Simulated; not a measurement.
# B2Y, a composed functional: a self-consistent calculation at fixed positions

Program: an electronic-structure code (development build), plane waves with its own PAW datasets. The cell is a known structure type with other elements put in, at an estimated volume. It was generated, and needn't be a real material.

## Input

Lengths are in Å, energies in eV and positions fractional. Keys for the starting density, mixing and convergence are left out.

```yaml
crystal:
  lattice:
    - [1.640717, 2.841801, 0.0]
    - [-1.640717, 2.841801, 0.0]
    - [0.0, 0.0, 3.896146]
  atoms:
    - { symbol: B, position: [0.3333, 0.3334, 0.5] }
    - { symbol: B, position: [0.6666, 0.6667, 0.5] }
    - { symbol: "Y", position: [0.0, 0.0, 0.0] }
kpoints:
  mp_grid: { grid: [6, 6, 5], shift: [0.0, 0.0, 0.5] }
magnetization:
  spin_polarized: false
scf:
  occupations: { method: fermi_dirac, width: 0.1022 }
  lower_state_search: "off"
hamiltonian:
  pseudopotentials: { kind: paw }
  xc: { exchange: r2scan, correlation: pbe }
basis:
  ecutwfc: 500
```

## Result

- Free energy: -4174.6372 eV per cell, -1391.5457 eV per atom (its zero depends on the PAW datasets)
- Energy extrapolated to zero smearing: -4174.6238 eV per cell
- Valence electrons: 17
- k-points at the start of the run: 39
- Spin: not polarised

Electrons near each atom are the smooth valence density's integral over a sphere (radii in Å: B 1.15, Y 1.40). The spheres may overlap, only waves up to 11 Å⁻¹ are summed, and the values aren't ionic charges.

| Atom | Electrons |
|---|---|
| B 1 | 3.00 |
| B 2 | 3.00 |
| Y 3 | 9.09 |

Long-wave Fourier components of the smooth valence density, as its integral over the cell times exp(-iG·r), in electrons:

| h k l | d, Å | Re | Im |
|---|---|---|---|
| 0 0 1 | 3.896 | 2.94 | 0.00 |
| 0 1 0 | 2.842 | 3.60 | 0.00 |
| 1 0 0 | 2.842 | 3.60 | 0.00 |
| 1 1 0 | 2.842 | 3.61 | 0.00 |
| 0 1 1 | 2.296 | 4.46 | 0.00 |
| 0 1 -1 | 2.296 | 4.46 | 0.00 |
| 1 0 1 | 2.296 | 4.46 | 0.00 |
| 1 0 -1 | 2.296 | 4.46 | 0.00 |
| 1 1 1 | 2.296 | 4.46 | 0.00 |
| 1 1 -1 | 2.296 | 4.46 | 0.00 |
| 0 0 2 | 1.948 | 3.38 | 0.00 |
| 1 -1 0 | 1.641 | 1.86 | 0.00 |
| 1 2 0 | 1.641 | 1.86 | 0.00 |
| 2 1 0 | 1.641 | 1.86 | 0.00 |

This state isn't known to be the ground state.
